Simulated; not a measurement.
# Pd4Sc4Se4, r2SCAN with spin-orbit coupling: a self-consistent calculation at fixed positions

Program: an electronic-structure code (development build), plane waves with its own PAW datasets. The cell is a known structure type with other elements put in, then strained and with its atoms displaced. It was generated, and needn't be a real material.

## Input

Lengths are in Å, energies in eV and positions fractional. Keys for the starting density, mixing and convergence are left out.

```yaml
crystal:
  lattice:
    - [6.106611, 0.024556, 0.020643]
    - [0.024556, 6.098119, -0.076842]
    - [0.020643, -0.076842, 6.143296]
  atoms:
    - { symbol: Pd, position: [0.985716, 0.000118, 0.014719] }
    - { symbol: Pd, position: [0.534276, 0.018122, 0.508873] }
    - { symbol: Pd, position: [0.496656, 0.504237, 0.022152] }
    - { symbol: Pd, position: [0.003498, 0.511173, 0.533826] }
    - { symbol: Sc, position: [0.587627, 0.584469, 0.634777] }
    - { symbol: Sc, position: [0.902699, 0.381524, 0.126852] }
    - { symbol: Sc, position: [0.13034, 0.86048, 0.392882] }
    - { symbol: Sc, position: [0.390085, 0.095029, 0.904188] }
    - { symbol: Se, position: [0.381417, 0.3553, 0.390244] }
    - { symbol: Se, position: [0.129379, 0.60341, 0.920251] }
    - { symbol: Se, position: [0.896809, 0.128854, 0.579278] }
    - { symbol: Se, position: [0.626774, 0.879181, 0.132562] }
kpoints:
  mp_grid: { grid: [3, 3, 3], shift: [0.0, 0.0, 0.5] }
magnetization:
  noncollinear: true
  spin_orbit: true
scf:
  occupations: { method: fermi_dirac }
hamiltonian:
  pseudopotentials: { kind: paw_fr }
  xc: r2scan
basis:
  ecutwfc: 500
```

## Result

- Free energy: -58380.8047 eV per cell, -4865.0671 eV per atom (its zero depends on the PAW datasets)
- Energy extrapolated to zero smearing: -58380.6413 eV per cell
- Valence electrons: 180
- k-points at the start of the run: 14
- Spin: spinor wavefunctions, with every site's spin moment under 0.01 μB

Electrons near each atom are the smooth valence density's integral over a sphere (radii in Å: Pd 1.40, Sc 1.40, Se 1.40). The spheres may overlap, only waves up to 11 Å⁻¹ are summed, and the values aren't ionic charges.

| Atom | Electrons |
|---|---|
| Pd 1 | 17.56 |
| Pd 2 | 17.67 |
| Pd 3 | 17.66 |
| Pd 4 | 17.61 |
| Sc 5 | 9.68 |
| Sc 6 | 9.78 |
| Sc 7 | 9.71 |
| Sc 8 | 9.64 |
| Se 9 | 15.36 |
| Se 10 | 15.39 |
| Se 11 | 15.34 |
| Se 12 | 15.37 |

Long-wave Fourier components of the smooth valence density, as its integral over the cell times exp(-iG·r), in electrons:

| h k l | d, Å | Re | Im |
|---|---|---|---|
| 0 0 1 | 6.142 | -0.55 | -5.67 |
| 1 0 0 | 6.106 | -0.07 | 0.48 |
| 0 1 0 | 6.096 | -1.19 | -3.14 |
| 0 1 -1 | 4.382 | -2.94 | 19.7 |
| 1 0 1 | 4.345 | 1.13 | 5.04 |
| 1 1 0 | 4.332 | 0.17 | 16.2 |
| 1 0 -1 | 4.316 | -1.69 | -11.2 |
| 1 -1 0 | 4.297 | -1.85 | 13.9 |
| 0 1 1 | 4.273 | -2.52 | 10.5 |
| 1 1 -1 | 3.562 | 14.5 | -6.00 |
| 1 -1 1 | 3.559 | 21.8 | -6.63 |
| 1 1 1 | 3.519 | 20.5 | 0.63 |
| 1 -1 -1 | 3.484 | 18.5 | 11.7 |
| 0 0 2 | 3.071 | 61.9 | -12.4 |

This state isn't known to be the ground state.
